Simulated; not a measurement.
# Pt4In2Sr4, PBE: a self-consistent calculation at fixed positions

Program: an electronic-structure code (development build), plane waves with its own PAW datasets. The cell is strained, with displaced atoms. It was generated, and needn't be a real material.

## Input

Lengths are in Å, energies in eV and positions fractional. Keys for the starting density, mixing and convergence are left out.

```yaml
crystal:
  lattice:
    - [5.232749, 3.050627, 0.088111]
    - [5.255475, -3.089582, 0.047887]
    - [1.825254, -0.061467, -8.117514]
  atoms:
    - { symbol: Pt, position: [0.296468, 0.004083, 0.998961] }
    - { symbol: Pt, position: [0.957766, 0.75114, 0.497778] }
    - { symbol: Pt, position: [0.742059, 0.976851, 0.974039] }
    - { symbol: Pt, position: [0.978291, 0.331029, 0.508721] }
    - { symbol: In, position: [0.146743, 0.830667, 0.753308] }
    - { symbol: In, position: [0.819524, 0.161988, 0.259303] }
    - { symbol: Sr, position: [0.51632, 0.185642, 0.66725] }
    - { symbol: Sr, position: [0.748248, 0.525912, 0.842724] }
    - { symbol: Sr, position: [0.563849, 0.774792, 0.409439] }
    - { symbol: Sr, position: [0.238856, 0.481468, 0.146541] }
kpoints:
  mp_grid: { grid: [4, 4, 3], shift: [0.0, 0.0, 0.5] }
magnetization:
  spin_polarized: false
scf:
  occupations: { method: fermi_dirac }
  lower_state_search: "off"
hamiltonian:
  pseudopotentials: { kind: paw }
  xc: pbe
basis:
  ecutwfc: 420
```

## Result

- Free energy: -75470.4304 eV per cell, -7547.0430 eV per atom (its zero depends on the PAW datasets)
- Energy extrapolated to zero smearing: -75470.3452 eV per cell
- Valence electrons: 138
- k-points at the start of the run: 26
- Spin: not polarised

Electrons near each atom are the smooth valence density's integral over a sphere (radii in Å: Pt 1.40, In 1.40, Sr 1.40). The spheres may overlap, only waves up to 11 Å⁻¹ are summed, and the values aren't ionic charges.

| Atom | Electrons |
|---|---|
| Pt 1 | 16.89 |
| Pt 2 | 17.13 |
| Pt 3 | 16.98 |
| Pt 4 | 17.02 |
| In 5 | 11.56 |
| In 6 | 11.46 |
| Sr 7 | 8.14 |
| Sr 8 | 8.10 |
| Sr 9 | 8.27 |
| Sr 10 | 8.03 |

Long-wave Fourier components of the smooth valence density, as its integral over the cell times exp(-iG·r), in electrons:

| h k l | d, Å | Re | Im |
|---|---|---|---|
| 0 0 1 | 8.140 | -2.25 | 6.79 |
| 0 1 0 | 5.279 | 23.3 | 4.86 |
| 1 0 0 | 5.259 | 21.8 | 11.6 |
| 1 1 0 | 5.131 | -4.60 | 4.37 |
| 1 1 1 | 4.812 | 4.75 | 1.31 |
| 0 1 1 | 4.688 | 16.2 | 1.26 |
| 1 0 1 | 4.620 | -19.9 | -9.75 |
| 1 0 -1 | 4.238 | -28.1 | -8.08 |
| 0 1 -1 | 4.209 | 33.5 | -4.81 |
| 0 0 2 | 4.070 | 30.1 | 4.98 |
| 1 1 -1 | 3.985 | 3.14 | 1.89 |
| 1 1 2 | 3.568 | -17.3 | -6.09 |
| 0 1 2 | 3.424 | 0.09 | 11.9 |
| 1 0 2 | 3.377 | -4.07 | 2.90 |

This state isn't known to be the ground state.
